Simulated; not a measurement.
# LuH2, r2SCAN: a self-consistent calculation at fixed positions

Program: an electronic-structure code (development build), plane waves with its own PAW datasets. The cell is strained, with displaced atoms. It was generated, and needn't be a real material.

## Input

Lengths are in Å, energies in eV and positions fractional. Keys for the starting density, mixing and convergence are left out.

```yaml
crystal:
  lattice:
    - [-0.002066, 2.475303, 2.48168]
    - [2.486023, -0.000625, 2.48024]
    - [2.492171, 2.480011, -0.006774]
  atoms:
    - { symbol: Lu, position: [0.994408, 0.881207, 0.054084] }
    - { symbol: H, position: [0.227673, 0.310881, 0.180689] }
    - { symbol: H, position: [0.720134, 0.838143, 0.724364] }
kpoints:
  mp_grid: { grid: [6, 6, 6], shift: [0.5, 0.5, 0.5] }
magnetization:
  spin_polarized: false
scf:
  occupations: { method: fermi_dirac }
  lower_state_search: "off"
hamiltonian:
  pseudopotentials: { kind: paw }
  xc: r2scan
basis:
  ecutwfc: 500
```

## Result

- Free energy: -14776.5131 eV per cell, -4925.5044 eV per atom (its zero depends on the PAW datasets)
- Energy extrapolated to zero smearing: -14776.5040 eV per cell
- Valence electrons: 27
- k-points at the start of the run: 108
- Spin: not polarised

Electrons near each atom are the smooth valence density's integral over a sphere (radii in Å: Lu 1.40, H 0.66). The spheres may overlap, only waves up to 11 Å⁻¹ are summed, and the values aren't ionic charges.

| Atom | Electrons |
|---|---|
| Lu 1 | 23.17 |
| H 2 | 0.79 |
| H 3 | 0.74 |

Long-wave Fourier components of the smooth valence density, as its integral over the cell times exp(-iG·r), in electrons:

| h k l | d, Å | Re | Im |
|---|---|---|---|
| 0 0 1 | 2.875 | 16.0 | -5.53 |
| 1 0 0 | 2.868 | 16.7 | 0.59 |
| 0 1 0 | 2.866 | 12.3 | 11.3 |
| 1 1 1 | 2.865 | 14.8 | 7.14 |
| 0 1 1 | 2.490 | 12.7 | 6.25 |
| 1 1 0 | 2.484 | 9.56 | 11.1 |
| 1 0 1 | 2.478 | 13.3 | -5.15 |
| 1 0 -1 | 1.762 | 11.0 | 3.89 |
| 1 1 2 | 1.758 | 11.6 | 1.33 |
| 0 1 -1 | 1.756 | 5.69 | 9.03 |
| 1 2 1 | 1.756 | 4.80 | 9.69 |
| 1 -1 0 | 1.755 | 8.91 | -6.59 |
| 2 1 1 | 1.753 | 10.4 | 5.10 |
| 0 1 2 | 1.503 | 8.39 | 0.56 |

This state isn't known to be the ground state.
